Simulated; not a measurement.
# KRh2P2, PBEsol: a self-consistent calculation at fixed positions

Program: an electronic-structure code (development build), plane waves with its own PAW datasets. The cell is strained, with displaced atoms. It was generated, and needn't be a real material.

## Input

Lengths are in Å, energies in eV and positions fractional. Keys for the starting density, mixing and convergence are left out.

```yaml
crystal:
  lattice:
    - [-0.005957, 3.949919, 0.005487]
    - [3.954109, -0.005957, -0.003783]
    - [1.9804, 1.962809, -6.6674]
  atoms:
    - { symbol: K, position: [0.001499, 0.003614, 0.000112] }
    - { symbol: Rh, position: [0.747114, 0.236323, 0.493724], spin: 1, spin_axis: [-0.3704, -0.71312, 0.59519] }
    - { symbol: Rh, position: [0.27468, 0.750172, 0.496357], spin: 1, spin_axis: [-0.17715, 0.02518, 0.98386] }
    - { symbol: P, position: [0.3608, 0.378362, 0.287133] }
    - { symbol: P, position: [0.639874, 0.662405, 0.713735] }
kpoints:
  mp_grid: { grid: [5, 5, 3], shift: [0.0, 0.0, 0.0] }
magnetization:
  noncollinear: true
  spin_orbit: false
scf:
  occupations: { method: fermi_dirac }
hamiltonian:
  pseudopotentials: { kind: paw }
  xc: pbesol
basis:
  ecutwfc: 420
```

## Result

- Free energy: -15676.7090 eV per cell, -3135.3418 eV per atom (its zero depends on the PAW datasets)
- Energy extrapolated to zero smearing: -15676.6762 eV per cell
- Valence electrons: 53
- k-points at the start of the run: 38
- Spin: spinor wavefunctions, with every site's spin moment under 0.01 μB

Electrons near each atom are the smooth valence density's integral over a sphere (radii in Å: K 1.40, Rh 1.40, P 1.39). The spheres may overlap, only waves up to 11 Å⁻¹ are summed, and the values aren't ionic charges.

| Atom | Electrons |
|---|---|
| K 1 | 7.84 |
| Rh 2 | 16.40 |
| Rh 3 | 16.40 |
| P 4 | 4.68 |
| P 5 | 4.61 |

Long-wave Fourier components of the smooth valence density, as its integral over the cell times exp(-iG·r), in electrons:

| h k l | d, Å | Re | Im |
|---|---|---|---|
| 0 0 1 | 6.668 | -24.8 | -0.96 |
| 0 1 1 | 3.793 | 1.52 | 0.18 |
| 1 0 0 | 3.790 | 0.48 | 0.10 |
| 0 1 0 | 3.789 | 3.85 | 0.32 |
| 1 0 1 | 3.784 | 5.26 | -0.13 |
| 0 0 2 | 3.334 | 24.6 | 1.45 |
| 0 1 2 | 2.957 | 9.16 | -0.38 |
| 1 0 -1 | 2.957 | 9.54 | -0.21 |
| 0 1 -1 | 2.952 | 7.11 | -0.48 |
| 1 0 2 | 2.949 | 5.74 | -0.06 |
| 1 -1 0 | 2.799 | -12.2 | 2.69 |
| 1 1 1 | 2.790 | -12.2 | -0.67 |
| 1 -1 -1 | 2.584 | 22.2 | -2.64 |
| 1 -1 1 | 2.578 | 22.2 | -1.51 |

This state isn't known to be the ground state.
